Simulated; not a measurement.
# Bi2Cd2I2Se4, r2SCAN: a self-consistent calculation at fixed positions

Program: an electronic-structure code (development build), plane waves with its own PAW datasets. The cell is strained, with displaced atoms. It was generated, and needn't be a real material.

## Input

Lengths are in Å, energies in eV and positions fractional. Keys for the starting density, mixing and convergence are left out.

```yaml
crystal:
  lattice:
    - [0.00474, 4.165698, 0.020355]
    - [6.913425, -2.075127, 0.016671]
    - [0.118461, -0.049312, -10.226572]
  atoms:
    - { symbol: Bi, position: [0.263208, 0.548588, 0.314617] }
    - { symbol: Bi, position: [0.698702, 0.427849, 0.686798] }
    - { symbol: Cd, position: [0.964681, 0.960563, 0.519341] }
    - { symbol: Cd, position: [0.0205, 0.999631, 0.008498] }
    - { symbol: I, position: [0.33376, 0.701992, 0.940259] }
    - { symbol: I, position: [0.644067, 0.287883, 0.060926] }
    - { symbol: Se, position: [0.877202, 0.834034, 0.229695] }
    - { symbol: Se, position: [0.076328, 0.158233, 0.766239] }
    - { symbol: Se, position: [0.338874, 0.709832, 0.557262] }
    - { symbol: Se, position: [0.596964, 0.274064, 0.432623] }
kpoints:
  mp_grid: { grid: [5, 3, 2], shift: [0.0, 0.5, 0.0] }
magnetization:
  spin_polarized: false
scf:
  occupations: { method: fermi_dirac }
  lower_state_search: "off"
hamiltonian:
  pseudopotentials: { kind: paw }
  xc: r2scan
basis:
  ecutwfc: 500
```

## Result

- Free energy: -78331.8871 eV per cell, -7833.1887 eV per atom (its zero depends on the PAW datasets)
- Energy extrapolated to zero smearing: -78331.8868 eV per cell
- Valence electrons: 168
- k-points at the start of the run: 16
- Spin: not polarised

Electrons near each atom are the smooth valence density's integral over a sphere (radii in Å: Bi 1.40, Cd 1.40, I 1.40, Se 1.40). The spheres may overlap, only waves up to 11 Å⁻¹ are summed, and the values aren't ionic charges.

| Atom | Electrons |
|---|---|
| Bi 1 | 12.60 |
| Bi 2 | 12.59 |
| Cd 3 | 18.53 |
| Cd 4 | 18.69 |
| I 5 | 15.12 |
| I 6 | 15.14 |
| Se 7 | 14.99 |
| Se 8 | 14.97 |
| Se 9 | 15.06 |
| Se 10 | 14.95 |

Long-wave Fourier components of the smooth valence density, as its integral over the cell times exp(-iG·r), in electrons:

| h k l | d, Å | Re | Im |
|---|---|---|---|
| 0 0 1 | 10.227 | -5.66 | 0.33 |
| 0 1 0 | 6.916 | 13.6 | 2.60 |
| 0 1 1 | 5.749 | 20.0 | -1.88 |
| 0 1 -1 | 5.708 | -1.63 | -5.08 |
| 0 0 2 | 5.113 | 30.4 | -5.33 |
| 0 1 2 | 4.127 | 23.4 | -0.47 |
| 0 1 -2 | 4.096 | 20.4 | 11.4 |
| 1 0 0 | 3.991 | 16.1 | -0.52 |
| 1 -1 0 | 3.986 | 20.4 | -2.57 |
| 1 -1 -1 | 3.728 | 8.95 | 0.03 |
| 1 0 -1 | 3.727 | -3.63 | -5.46 |
| 1 0 1 | 3.709 | 17.4 | 1.40 |
| 1 -1 1 | 3.700 | -4.19 | -0.47 |
| 0 2 0 | 3.458 | -11.5 | 5.00 |

This state isn't known to be the ground state.
